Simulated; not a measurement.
# O8Na6Sb2, a composed functional: a self-consistent calculation at fixed positions

Program: an electronic-structure code (development build), plane waves with its own PAW datasets. The cell is disordered. It was generated, and needn't be a real material.

## Input

Lengths are in Å, energies in eV and positions fractional. Keys for the starting density, mixing and convergence are left out.

```yaml
crystal:
  lattice:
    - [6.838655, 1.060828, -1.617889]
    - [-1.008121, 6.160156, 1.181713]
    - [-0.245085, -0.655043, 4.74269]
  atoms:
    - { symbol: O, position: [0.209985, 0.225451, 0.745722] }
    - { symbol: O, position: [0.808738, 0.42537, 0.053206] }
    - { symbol: O, position: [0.66184, 0.949755, 0.617245] }
    - { symbol: O, position: [0.090112, 0.944196, 0.680006] }
    - { symbol: Na, position: [0.140055, 0.427329, 0.237792] }
    - { symbol: Na, position: [0.743352, 0.810891, 0.12741] }
    - { symbol: Sb, position: [0.386677, 0.965629, 0.91577] }
    - { symbol: Sb, position: [0.501214, 0.661885, 0.623002] }
    - { symbol: O, position: [0.898723, 0.927032, 0.80349] }
    - { symbol: O, position: [0.218207, 0.743571, 0.625626] }
    - { symbol: O, position: [0.32892, 0.713886, 0.187622] }
    - { symbol: O, position: [0.505271, 0.135146, 0.618618] }
    - { symbol: Na, position: [0.930067, 0.598666, 0.67176] }
    - { symbol: Na, position: [0.136674, 0.975947, 0.234544] }
    - { symbol: Na, position: [0.524372, 0.428586, 0.174193] }
    - { symbol: Na, position: [0.860808, 0.183957, 0.45373] }
kpoints:
  mp_grid: { grid: [3, 3, 4], shift: [0.0, 0.5, 0.5] }
magnetization:
  spin_polarized: false
scf:
  occupations: { method: cold, width: 0.0809 }
  lower_state_search: "off"
hamiltonian:
  pseudopotentials: { kind: paw }
  xc: { exchange: { rpbe: 0.34, pbe: 0.66 }, correlation: lda }
basis:
  ecutwfc: 420
```

## Result

- Free energy: -26675.6842 eV per cell, -1667.2303 eV per atom (its zero depends on the PAW datasets)
- Energy extrapolated to zero smearing: -26675.6857 eV per cell
- Valence electrons: 132
- k-points at the start of the run: 18
- Spin: not polarised

Electrons near each atom are the smooth valence density's integral over a sphere (radii in Å: O 0.95, Na 1.40, Sb 1.40). The spheres may overlap, only waves up to 11 Å⁻¹ are summed, and the values aren't ionic charges.

| Atom | Electrons |
|---|---|
| O 1 | 5.60 |
| O 2 | 5.56 |
| O 3 | 5.63 |
| O 4 | 5.68 |
| Na 5 | 8.43 |
| Na 6 | 8.53 |
| Sb 7 | 13.57 |
| Sb 8 | 13.43 |
| O 9 | 5.63 |
| O 10 | 5.75 |
| O 11 | 5.77 |
| O 12 | 5.58 |
| Na 13 | 8.45 |
| Na 14 | 8.59 |
| Na 15 | 8.50 |
| Na 16 | 8.51 |

Long-wave Fourier components of the smooth valence density, as the integral over the cell of the density times exp(-iG·r), in electrons:

| h k l | d, Å | Re | Im |
|---|---|---|---|
| 1 0 0 | 6.787 | -5.67 | -7.14 |
| 0 1 0 | 6.338 | 12.2 | 17.5 |
| 1 -1 0 | 4.714 | -0.20 | 1.82 |
| 0 0 1 | 4.576 | -3.83 | 10.3 |
| 1 1 0 | 4.555 | 4.05 | -13.5 |
| 1 0 -1 | 4.445 | -4.41 | 1.05 |
| 0 1 1 | 3.796 | -9.04 | 16.5 |
| 1 -1 -1 | 3.761 | -4.76 | -9.61 |
| 0 1 -1 | 3.630 | 10.0 | -14.0 |
| 1 1 -1 | 3.528 | -11.4 | 5.22 |
| 2 0 0 | 3.394 | 2.89 | 4.07 |
| 1 0 1 | 3.365 | -4.55 | -5.44 |
| 2 0 -1 | 3.213 | 0.38 | -4.78 |
| 0 2 0 | 3.169 | 10.6 | 6.07 |

This state isn't known to be the ground state.
